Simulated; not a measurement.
# Sr4Zn4As6, PBEsol: a self-consistent calculation at fixed positions

Program: an electronic-structure code (development build), plane waves with its own PAW datasets. The cell is a slab in vacuum. It was generated, and needn't be a real material.

## Input

Lengths are in Å, energies in eV and positions fractional. Keys for the starting density, mixing and convergence are left out.

```yaml
crystal:
  lattice:
    - [4.313346, 0.0, 0.0]
    - [2.070267, 9.963768, 0.0]
    - [0.0, 0.0, 24.28160374]
  atoms:
    - { symbol: Sr, position: [0.236612, 0.329821, 0.35005925] }
    - { symbol: Sr, position: [0.570858, 0.637588, 0.43928579] }
    - { symbol: Sr, position: [0.920971, 0.87881, 0.64034179] }
    - { symbol: Sr, position: [0.365093, 0.018847, 0.47931753] }
    - { symbol: Zn, position: [0.562278, 0.618297, 0.64994075] }
    - { symbol: Zn, position: [0.758634, 0.286319, 0.47191207] }
    - { symbol: Zn, position: [0.059127, 0.595888, 0.55548253] }
    - { symbol: Zn, position: [0.227459, 0.294229, 0.56538416] }
    - { symbol: As, position: [0.986747, 0.849844, 0.40302915] }
    - { symbol: As, position: [0.854154, 0.105805, 0.38562337] }
    - { symbol: As, position: [0.791647, 0.157108, 0.56692628] }
    - { symbol: As, position: [0.509383, 0.748679, 0.55962281] }
    - { symbol: As, position: [0.188975, 0.430496, 0.47480961] }
    - { symbol: As, position: [0.124646, 0.473544, 0.64900232] }
kpoints:
  mp_grid: { grid: [4, 2, 1], shift: [0.0, 0.0, 0.0] }
magnetization:
  spin_polarized: false
scf:
  occupations: { method: fermi_dirac, width: 0.0276 }
  lower_state_search: "off"
hamiltonian:
  pseudopotentials: { kind: paw }
  xc: pbesol
efield:
  axis: 3
  dipole_correction: true
basis:
  ecutwfc: 420
```

## Result

- Free energy: -55975.0148 eV per cell, -3998.2153 eV per atom (its zero depends on the PAW datasets)
- Energy extrapolated to zero smearing: -55975.0052 eV per cell
- Valence electrons: 178
- k-points at the start of the run: 6
- Spin: not polarised

Electrons near each atom are the smooth valence density's integral over a sphere (radii in Å: Sr 1.40, Zn 1.40, As 1.40). The spheres may overlap, only waves up to 11 Å⁻¹ are summed, and the values aren't ionic charges.

| Atom | Electrons |
|---|---|
| Sr 1 | 7.99 |
| Sr 2 | 8.05 |
| Sr 3 | 7.97 |
| Sr 4 | 8.02 |
| Zn 5 | 11.17 |
| Zn 6 | 11.20 |
| Zn 7 | 11.23 |
| Zn 8 | 11.19 |
| As 9 | 13.88 |
| As 10 | 13.92 |
| As 11 | 14.05 |
| As 12 | 14.09 |
| As 13 | 14.17 |
| As 14 | 13.93 |

Long-wave Fourier components of the smooth valence density, as its integral over the cell times exp(-iG·r), in electrons:

| h k l | d, Å | Re | Im |
|---|---|---|---|
| 0 0 1 | 24.282 | -146 | 13.9 |
| 0 0 2 | 12.141 | 72.5 | -16.5 |
| 0 1 0 | 9.964 | -18.1 | -7.10 |
| 0 1 1 | 9.218 | -0.17 | -12.3 |
| 0 1 -1 | 9.218 | 25.9 | 28.2 |
| 0 0 3 | 8.094 | -2.47 | 7.41 |
| 0 1 2 | 7.702 | 11.0 | 16.2 |
| 0 1 -2 | 7.702 | -17.2 | -36.0 |
| 0 1 3 | 6.282 | -2.50 | -2.46 |
| 0 1 -3 | 6.282 | 2.77 | 25.9 |
| 0 0 4 | 6.070 | -30.1 | 2.98 |
| 0 1 4 | 5.184 | -18.5 | -18.2 |
| 0 1 -4 | 5.184 | 1.94 | -6.47 |
| 0 2 0 | 4.982 | -9.91 | -4.00 |

This state isn't known to be the ground state.
